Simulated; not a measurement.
# Sr2RuO4F3Mo, r2SCAN: a self-consistent calculation at fixed positions

Program: an electronic-structure code (development build), plane waves with its own PAW datasets. The cell is a stack of two films. It was generated, and needn't be a real material.

## Input

Lengths are in Å, energies in eV and positions fractional. Keys for the starting density, mixing and convergence are left out.

```yaml
crystal:
  lattice:
    - [6.399773, -0.000804, -0.000299]
    - [-0.558325, 3.917324, -0.000496]
    - [-0.000336, -0.000958, 7.196457]
  atoms:
    - { symbol: Sr, position: [0.525217, 0.22077, 0.407714] }
    - { symbol: Sr, position: [0.063987, 0.485843, 0.230643] }
    - { symbol: Ru, position: [0.693458, 0.830639, 0.053986], spin: 2.0 }
    - { symbol: O, position: [0.784648, 0.849996, 0.334314] }
    - { symbol: O, position: [0.705906, 0.322508, 0.044505] }
    - { symbol: O, position: [0.174451, 0.013085, 0.513502] }
    - { symbol: O, position: [0.405491, 0.616365, 0.151267] }
    - { symbol: F, position: [0.423086, 0.091338, 0.682635] }
    - { symbol: F, position: [0.161697, 0.544527, 0.845437] }
    - { symbol: F, position: [0.622223, 0.561334, 0.861416] }
    - { symbol: Mo, position: [0.380055, 0.582713, 0.684984], spin: 2.0 }
kpoints:
  mp_grid: { grid: [3, 5, 3], shift: [0.0, 0.0, 0.5] }
magnetization:
  spin_polarized: true
scf:
  occupations: { method: gaussian, width: 0.0738 }
hamiltonian:
  pseudopotentials: { kind: paw }
  xc: r2scan
basis:
  ecutwfc: 500
```

## Result

- Free energy: -22665.9749 eV per cell, -2060.5432 eV per atom (its zero depends on the PAW datasets)
- Energy extrapolated to zero smearing: -22665.9704 eV per cell
- Valence electrons: 95
- k-points at the start of the run: 23
- Spin: collinear
- Total spin moment of the cell: about 1.0 μB

Electrons near each atom are the smooth valence density's integral over a sphere (radii in Å: Sr 1.40, Ru 1.40, O 0.95, F 0.96, Mo 1.40). The spheres may overlap, only waves up to 11 Å⁻¹ are summed, and the values aren't ionic charges. The spin moments are the program's own, from other spheres that don't overlap.

| Atom | Electrons | Spin moment, μB |
|---|---|---|
| Sr 1 | 8.32 | 0.02 |
| Sr 2 | 8.08 | 0.01 |
| Ru 3 | 15.77 | -0.65 |
| O 4 | 5.59 | -0.15 |
| O 5 | 5.72 | -0.28 |
| O 6 | 5.49 | -0.31 |
| O 7 | 5.62 | 0.02 |
| F 8 | 6.91 | 0.04 |
| F 9 | 6.79 | 0.11 |
| F 10 | 6.94 | -0.03 |
| Mo 11 | 13.08 | 1.23 |

Long-wave Fourier components of the smooth valence density, as its integral over the cell times exp(-iG·r), in electrons:

| h k l | d, Å | Re | Im |
|---|---|---|---|
| 0 0 1 | 7.197 | 8.16 | -0.56 |
| 1 0 0 | 6.336 | -23.5 | 1.66 |
| 1 0 -1 | 4.756 | -16.9 | 29.7 |
| 1 0 1 | 4.755 | 15.7 | 8.66 |
| 0 1 0 | 3.917 | -11.7 | 11.6 |
| 0 0 2 | 3.598 | -2.90 | -6.40 |
| 1 -1 0 | 3.565 | 5.74 | 10.0 |
| 0 1 -1 | 3.441 | -13.5 | 17.6 |
| 0 1 1 | 3.440 | -12.2 | 4.59 |
| 1 -1 1 | 3.194 | 3.59 | 13.7 |
| 1 -1 -1 | 3.194 | -2.32 | 14.0 |
| 2 0 0 | 3.168 | -7.06 | -9.15 |
| 1 1 0 | 3.139 | -3.80 | 8.47 |
| 1 0 -2 | 3.129 | 5.01 | 5.82 |

This state isn't known to be the ground state.
